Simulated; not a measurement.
# In2AuTe4, PBE: a self-consistent calculation at fixed positions

Program: an electronic-structure code (development build), plane waves with its own PAW datasets. The cell is a known structure type with other elements put in, then strained and with its atoms displaced. It was generated, and needn't be a real material.

## Input

Lengths are in Å, energies in eV and positions fractional. Keys for the starting density, mixing and convergence are left out.

```yaml
crystal:
  lattice:
    - [-0.090898, 6.067909, -0.06722]
    - [6.092257, -0.090898, 0.08235]
    - [2.918357, 3.055704, -6.319497]
  atoms:
    - { symbol: In, position: [0.495312, 0.550777, 0.015452] }
    - { symbol: In, position: [0.75662, 0.233659, 0.520309] }
    - { symbol: Au, position: [0.997541, 0.055111, 0.005837] }
    - { symbol: Te, position: [0.391107, 0.38812, 0.719941] }
    - { symbol: Te, position: [0.6343, 0.126135, 0.246694] }
    - { symbol: Te, position: [0.834143, 0.857901, 0.796774] }
    - { symbol: Te, position: [0.100505, 0.616021, 0.26806] }
kpoints:
  mp_grid: { grid: [4, 3, 3], shift: [0.5, 0.5, 0.0] }
magnetization:
  spin_polarized: false
scf:
  occupations: { method: fermi_dirac }
  lower_state_search: "off"
hamiltonian:
  pseudopotentials: { kind: paw }
  xc: pbe
basis:
  ecutwfc: 420
```

## Result

- Free energy: -52263.0548 eV per cell, -7466.1507 eV per atom (its zero depends on the PAW datasets)
- Energy extrapolated to zero smearing: -52262.9816 eV per cell
- Valence electrons: 109
- k-points at the start of the run: 18
- Spin: not polarised

Electrons near each atom are the smooth valence density's integral over a sphere (radii in Å: In 1.40, Au 1.40, Te 1.40). The spheres may overlap, only waves up to 11 Å⁻¹ are summed, and the values aren't ionic charges.

| Atom | Electrons |
|---|---|
| In 1 | 11.82 |
| In 2 | 11.72 |
| Au 3 | 18.02 |
| Te 4 | 14.20 |
| Te 5 | 14.26 |
| Te 6 | 14.41 |
| Te 7 | 14.25 |

Long-wave Fourier components of the smooth valence density, as its integral over the cell times exp(-iG·r), in electrons:

| h k l | d, Å | Re | Im |
|---|---|---|---|
| 0 0 1 | 6.324 | 17.0 | -1.03 |
| 0 1 0 | 5.543 | 3.84 | -11.6 |
| 1 0 1 | 5.514 | 5.70 | -9.65 |
| 0 1 1 | 5.431 | 9.08 | 10.7 |
| 1 0 0 | 5.424 | 4.34 | 15.6 |
| 1 -1 0 | 4.362 | 13.3 | 11.0 |
| 1 1 1 | 4.235 | 12.9 | -8.55 |
| 1 -1 1 | 3.649 | 30.0 | 47.6 |
| 1 -1 -1 | 3.535 | 32.3 | -32.5 |
| 1 1 0 | 3.524 | 25.8 | 35.3 |
| 1 1 2 | 3.513 | 27.3 | -52.9 |
| 0 1 -1 | 3.509 | 8.61 | 9.90 |
| 1 0 2 | 3.497 | 3.30 | 13.6 |
| 1 0 -1 | 3.428 | 7.94 | 0.50 |

This state isn't known to be the ground state.
